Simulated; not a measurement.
# CoFe, PBE: a self-consistent calculation at fixed positions

Program: an electronic-structure code (development build), plane waves with its own PAW datasets. The cell is a known structure type with other elements put in, at an estimated volume. It was generated, and needn't be a real material.

## Input

Lengths are in Å, energies in eV and positions fractional. Keys for the starting density, mixing and convergence are left out.

```yaml
crystal:
  lattice:
    - [3.6041013, 1.80205065, 1.80205065]
    - [1.80205065, 3.6041013, 1.80205065]
    - [1.80205065, 1.80205065, 3.6041013]
  atoms:
    - { symbol: Co, position: [0.0, 0.0, 0.0], spin: 2.15, spin_axis: [0.0, 0.0, 1.0] }
    - { symbol: Fe, position: [0.5, 0.5, 0.5], spin: 2.86, spin_axis: [0.86603, 0.0, -0.5] }
kpoints:
  mp_grid: { grid: [8, 8, 8], shift: [0.5, 0.5, 0.5] }
magnetization:
  noncollinear: true
  spin_orbit: false
scf:
  occupations: { method: fermi_dirac }
hamiltonian:
  pseudopotentials: { kind: paw }
  xc: pbe
basis:
  ecutwfc: 420
```

## Result

The moments were held by a constraint that the input above leaves out: spin_locking {"lock_directions": true}.

- Free energy: -9606.2683 eV per cell, -4803.1341 eV per atom (its zero depends on the PAW datasets)
- Energy extrapolated to zero smearing: -9606.2008 eV per cell
- Valence electrons: 33
- k-points at the start of the run: 60
- Spin: spinor wavefunctions
- Total spin moment of the cell: about (1.9, 0.0, -0.2) μB

Electrons near each atom are the smooth valence density's integral over a sphere (radii in Å: Co 1.39, Fe 1.40). The spheres may overlap, only waves up to 11 Å⁻¹ are summed, and the values aren't ionic charges. The spin moments are the program's own, under a smooth weight round each atom that overlaps its neighbours', so an atom can show some of a neighbour's spin and they needn't add up to the total.

| Atom | Electrons | Spin moment (x, y, z), μB |
|---|---|---|
| Co 1 | 16.85 | 0.02, 0.00, 0.91 |
| Fe 2 | 15.86 | 1.90, 0.00, -1.10 |

Long-wave Fourier components of the smooth valence density, as its integral over the cell times exp(-iG·r), in electrons:

| h k l | d, Å | Re | Im |
|---|---|---|---|
| 1 1 1 | 4.162 | 1.12 | 0.00 |
| 0 1 0 | 2.173 | 1.19 | 0.00 |
| 1 0 0 | 2.173 | 1.19 | 0.00 |
| 0 0 1 | 2.173 | 1.19 | 0.00 |
| 0 1 1 | 2.081 | 18.5 | 0.00 |
| 1 0 1 | 2.081 | 18.5 | 0.00 |
| 1 1 0 | 2.081 | 18.5 | 0.00 |
| 2 2 2 | 2.081 | 18.5 | 0.00 |
| 1 2 1 | 1.802 | 16.1 | 0.00 |
| 2 1 1 | 1.802 | 16.1 | 0.00 |
| 1 1 2 | 1.802 | 16.1 | 0.00 |
| 2 2 1 | 1.654 | 1.13 | 0.00 |
| 2 1 2 | 1.654 | 1.13 | 0.00 |
| 1 2 2 | 1.654 | 1.13 | 0.00 |
